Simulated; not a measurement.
# Yb3Li3Zn3, PBE: a self-consistent calculation at fixed positions

Program: an electronic-structure code (development build), plane waves with its own PAW datasets. The cell is a known structure type with other elements put in, at an estimated volume. It was generated, and needn't be a real material.

## Input

Lengths are in Å, energies in eV and positions fractional. Keys for the starting density, mixing and convergence are left out.

```yaml
crystal:
  lattice:
    - [2.23329318, 3.86817339, 0.0]
    - [-2.23329318, 3.86817339, 0.0]
    - [0.0, 0.0, 9.91858067]
  atoms:
    - { symbol: Yb, position: [0.0, 0.0, 0.3334] }
    - { symbol: Yb, position: [0.0, 0.0, 0.6666] }
    - { symbol: Yb, position: [0.0, 0.0, 0.0] }
    - { symbol: Li, position: [0.3333, 0.3334, 0.196] }
    - { symbol: Li, position: [0.3334, 0.3333, 0.804] }
    - { symbol: Li, position: [0.6667, 0.6666, 0.5] }
    - { symbol: Zn, position: [0.6667, 0.6666, 0.1544] }
    - { symbol: Zn, position: [0.6666, 0.6667, 0.8456] }
    - { symbol: Zn, position: [0.3333, 0.3334, 0.5] }
kpoints:
  mp_grid: { grid: [5, 5, 2], shift: [0.0, 0.0, 0.5] }
magnetization:
  spin_polarized: true
scf:
  occupations: { method: fermi_dirac }
hamiltonian:
  pseudopotentials: { kind: paw }
  xc: pbe
basis:
  ecutwfc: 420
```

## Result

- Free energy: -51956.8772 eV per cell, -5772.9864 eV per atom (its zero depends on the PAW datasets)
- Energy extrapolated to zero smearing: -51956.7011 eV per cell
- Valence electrons: 117
- k-points at the start of the run: 25
- Spin: collinear, with every site's spin moment under 0.01 μB

Electrons near each atom are the smooth valence density's integral over a sphere (radii in Å: Yb 1.40, Li 1.40, Zn 1.40). The spheres may overlap, only waves up to 11 Å⁻¹ are summed, and the values aren't ionic charges.

| Atom | Electrons |
|---|---|
| Yb 1 | 22.13 |
| Yb 2 | 22.13 |
| Yb 3 | 22.09 |
| Li 4 | 2.94 |
| Li 5 | 2.94 |
| Li 6 | 2.94 |
| Zn 7 | 11.29 |
| Zn 8 | 11.29 |
| Zn 9 | 11.33 |

Long-wave Fourier components of the smooth valence density, as its integral over the cell times exp(-iG·r), in electrons:

| h k l | d, Å | Re | Im |
|---|---|---|---|
| 0 0 1 | 9.919 | 0.54 | 0.00 |
| 0 0 2 | 4.959 | 1.59 | 0.00 |
| 0 1 0 | 3.868 | 38.4 | 6.40 |
| 1 0 0 | 3.868 | 38.4 | 6.40 |
| 1 1 0 | 3.868 | 38.4 | -6.40 |
| 0 1 1 | 3.604 | -0.26 | 14.1 |
| 0 1 -1 | 3.604 | -0.26 | 14.1 |
| 1 0 1 | 3.604 | -0.27 | 14.1 |
| 1 0 -1 | 3.604 | -0.27 | 14.1 |
| 1 1 1 | 3.604 | -0.27 | -14.1 |
| 1 1 -1 | 3.604 | -0.27 | -14.1 |
| 0 0 3 | 3.306 | 20.3 | 0.00 |
| 0 1 2 | 3.050 | -0.64 | -8.52 |
| 0 1 -2 | 3.050 | -0.64 | -8.53 |

This state isn't known to be the ground state.
